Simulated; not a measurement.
# Ba2FeWO6, BLYP: a self-consistent calculation at fixed positions

Program: an electronic-structure code (development build), plane waves with its own PAW datasets. The cell is a known structure type with other elements put in, at an estimated volume. It was generated, and needn't be a real material.

## Input

Lengths are in Å, energies in eV and positions fractional. Keys for the starting density, mixing and convergence are left out.

```yaml
crystal:
  lattice:
    - [0.0, 4.018682, 4.018682]
    - [4.018682, 0.0, 4.018682]
    - [4.018682, 4.018682, 0.0]
  atoms:
    - { symbol: Ba, position: [0.25, 0.25, 0.25] }
    - { symbol: Ba, position: [0.75, 0.75, 0.75] }
    - { symbol: Fe, position: [0.5, 0.5, 0.5] }
    - { symbol: W, position: [0.0, 0.0, 0.0] }
    - { symbol: O, position: [0.7568, 0.2432, 0.2432] }
    - { symbol: O, position: [0.2432, 0.7568, 0.2432] }
    - { symbol: O, position: [0.2432, 0.7568, 0.7568] }
    - { symbol: O, position: [0.7568, 0.2432, 0.7568] }
    - { symbol: O, position: [0.2432, 0.2432, 0.7568] }
    - { symbol: O, position: [0.7568, 0.7568, 0.2432] }
kpoints:
  mp_grid: { grid: [4, 4, 4], shift: [0.0, 0.0, 0.0] }
magnetization:
  spin_polarized: false
scf:
  occupations: { method: fermi_dirac }
  lower_state_search: "off"
hamiltonian:
  pseudopotentials: { kind: paw }
  xc: blyp
basis:
  ecutwfc: 420
```

## Result

- Free energy: -30258.8709 eV per cell, -3025.8871 eV per atom (its zero depends on the PAW datasets)
- Energy extrapolated to zero smearing: -30258.8605 eV per cell
- Valence electrons: 86
- k-points at the start of the run: 8
- Spin: not polarised

Electrons near each atom are the smooth valence density's integral over a sphere (radii in Å: Ba 1.40, Fe 1.40, W 1.40, O 0.95). The spheres may overlap, only waves up to 11 Å⁻¹ are summed, and the values aren't ionic charges.

| Atom | Electrons |
|---|---|
| Ba 1 | 7.43 |
| Ba 2 | 7.43 |
| Fe 3 | 15.84 |
| W 4 | 13.24 |
| O 5 | 5.74 |
| O 6 | 5.74 |
| O 7 | 5.74 |
| O 8 | 5.74 |
| O 9 | 5.74 |
| O 10 | 5.74 |

Long-wave Fourier components of the smooth valence density, as its integral over the cell times exp(-iG·r), in electrons:

| h k l | d, Å | Re | Im |
|---|---|---|---|
| 0 0 1 | 4.640 | -2.06 | 0.00 |
| 0 1 0 | 4.640 | -2.06 | 0.00 |
| 1 0 0 | 4.640 | -2.06 | 0.00 |
| 1 1 1 | 4.640 | -2.06 | 0.00 |
| 0 1 1 | 4.019 | 22.0 | 0.00 |
| 1 0 1 | 4.019 | 22.0 | 0.00 |
| 1 1 0 | 4.019 | 22.0 | 0.00 |
| 0 1 -1 | 2.842 | 15.3 | 0.00 |
| 1 0 -1 | 2.842 | 15.3 | 0.00 |
| 1 1 2 | 2.842 | 15.3 | 0.00 |
| 1 2 1 | 2.842 | 15.3 | 0.00 |
| 1 -1 0 | 2.842 | 15.3 | 0.00 |
| 2 1 1 | 2.842 | 15.3 | 0.00 |
| 1 1 -1 | 2.423 | -4.82 | 0.00 |

This state isn't known to be the ground state.
